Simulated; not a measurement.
# F3P2N2, a composed functional: a self-consistent calculation at fixed positions

Program: an electronic-structure code (development build), plane waves with its own PAW datasets. The cell is a crystal's, with a point defect. It was generated, and needn't be a real material.

## Input

Lengths are in Å, energies in eV and positions fractional. Keys for the starting density, mixing and convergence are left out.

```yaml
crystal:
  lattice:
    - [4.388203, 2.790617, -0.028384]
    - [4.310341, -2.664851, -0.042572]
    - [0.039683, -0.012817, -4.953454]
  atoms:
    - { symbol: F, position: [0.441356, 0.818035, 0.921689] }
    - { symbol: F, position: [0.593508, 0.155249, 0.422512] }
    - { symbol: F, position: [0.173057, 0.572214, 0.934738] }
    - { symbol: P, position: [0.139531, 0.871661, 0.984064] }
    - { symbol: P, position: [0.899592, 0.094286, 0.489161] }
    - { symbol: "N", position: [0.905896, 0.089608, 0.790417] }
    - { symbol: "N", position: [0.089256, 0.9213, 0.30214] }
kpoints:
  mp_grid: { grid: [4, 4, 4], shift: [0.0, 0.0, 0.5] }
magnetization:
  spin_polarized: false
scf:
  occupations: { method: fermi_dirac }
  lower_state_search: "off"
hamiltonian:
  pseudopotentials: { kind: paw }
  xc: { exchange: b88, correlation: pbe }
basis:
  ecutwfc: 420
```

## Result

- Free energy: -4714.9236 eV per cell, -673.5605 eV per atom (its zero depends on the PAW datasets)
- Energy extrapolated to zero smearing: -4714.8676 eV per cell
- Valence electrons: 41
- k-points at the start of the run: 32
- Spin: not polarised

Electrons near each atom are the smooth valence density's integral over a sphere (radii in Å: F 0.96, P 1.39, N 1.02). The spheres may overlap, only waves up to 11 Å⁻¹ are summed, and the values aren't ionic charges.

| Atom | Electrons |
|---|---|
| F 1 | 6.88 |
| F 2 | 6.86 |
| F 3 | 6.91 |
| P 4 | 10.02 |
| P 5 | 9.16 |
| N 6 | 5.53 |
| N 7 | 5.69 |

Long-wave Fourier components of the smooth valence density, as its integral over the cell times exp(-iG·r), in electrons:

| h k l | d, Å | Re | Im |
|---|---|---|---|
| 0 0 1 | 4.953 | 5.32 | 2.71 |
| 1 0 0 | 4.681 | 3.51 | -4.63 |
| 0 1 0 | 4.561 | 12.3 | 3.27 |
| 1 1 0 | 4.348 | 13.5 | 5.87 |
| 1 0 1 | 3.409 | 1.97 | -9.91 |
| 1 0 -1 | 3.395 | 0.57 | -11.4 |
| 0 1 1 | 3.377 | -8.19 | 10.0 |
| 0 1 -1 | 3.333 | -3.79 | 14.9 |
| 1 1 1 | 3.294 | 1.96 | -4.81 |
| 1 1 -1 | 3.241 | -3.45 | -4.59 |
| 1 -1 0 | 2.727 | -9.36 | 4.81 |
| 2 1 0 | 2.591 | 6.83 | 2.72 |
| 1 2 0 | 2.529 | 13.3 | -4.12 |
| 0 0 2 | 2.477 | 5.50 | 15.2 |

This state isn't known to be the ground state.
